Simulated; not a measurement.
# Na2OSbHg, Hartree-Fock: a self-consistent calculation at fixed positions

Program: an electronic-structure code (development build), plane waves with its own PAW datasets. The cell is a crystal's, with a point defect. It was generated, and needn't be a real material.

## Input

Lengths are in Å, energies in eV and positions fractional. Keys for the starting density, mixing and convergence are left out.

```yaml
crystal:
  lattice:
    - [-0.011545, 3.691398, -0.063463]
    - [3.550578, -0.011545, 0.078783]
    - [1.616012, 1.963579, -7.078318]
  atoms:
    - { symbol: Na, position: [0.314629, 0.355642, 0.33638] }
    - { symbol: Na, position: [0.664206, 0.662549, 0.655993] }
    - { symbol: O, position: [0.146127, 0.122315, 0.707362] }
    - { symbol: Sb, position: [0.876748, 0.850933, 0.287517] }
    - { symbol: Hg, position: [0.993105, 0.011927, 0.999302] }
kpoints:
  mp_grid: { grid: [3, 3, 2], shift: [0, 0, 0] }
magnetization:
  spin_polarized: false
scf:
  occupations: { method: fermi_dirac }
hamiltonian:
  pseudopotentials: { kind: paw }
  xc: hf
basis:
  ecutwfc: 420
```

## Result

The hybrid ran on the mesh above. Its free energy and density were then corrected to a 5×5×3 mesh, by adding the change that a PBE run showed between the two meshes.

- Free energy: -23611.9728 eV per cell, -4722.3946 eV per atom (its zero depends on the PAW datasets)
- Valence electrons: 59
- k-points at the start of the run: 10
- Spin: not polarised

Electrons near each atom are the smooth valence density's integral over a sphere (radii in Å: Na 1.40, O 0.95, Sb 1.40, Hg 1.40). The spheres may overlap, only waves up to 11 Å⁻¹ are summed, and the values aren't ionic charges.

| Atom | Electrons |
|---|---|
| Na 1 | 8.83 |
| Na 2 | 8.34 |
| O 3 | 5.68 |
| Sb 4 | 14.11 |
| Hg 5 | 19.23 |

Long-wave Fourier components of the smooth valence density, as its integral over the cell times exp(-iG·r), in electrons:

| h k l | d, Å | Re | Im |
|---|---|---|---|
| 0 0 1 | 7.078 | 4.36 | -7.54 |
| 1 0 1 | 3.601 | 15.4 | -4.69 |
| 1 0 0 | 3.541 | 18.0 | 3.22 |
| 0 0 2 | 3.539 | -5.52 | 1.51 |
| 0 1 0 | 3.478 | 15.5 | 4.03 |
| 0 1 1 | 3.407 | 17.1 | -3.99 |
| 1 0 2 | 2.956 | 12.9 | 1.17 |
| 0 1 -1 | 2.897 | 13.4 | -0.88 |
| 1 0 -1 | 2.859 | 13.6 | 3.94 |
| 0 1 2 | 2.778 | 12.7 | -3.70 |
| 1 -1 0 | 2.564 | 34.5 | 0.92 |
| 1 1 1 | 2.551 | 34.6 | -0.01 |
| 1 -1 1 | 2.455 | 1.83 | -2.44 |
| 1 1 0 | 2.405 | 2.92 | 3.02 |

This state isn't known to be the ground state.
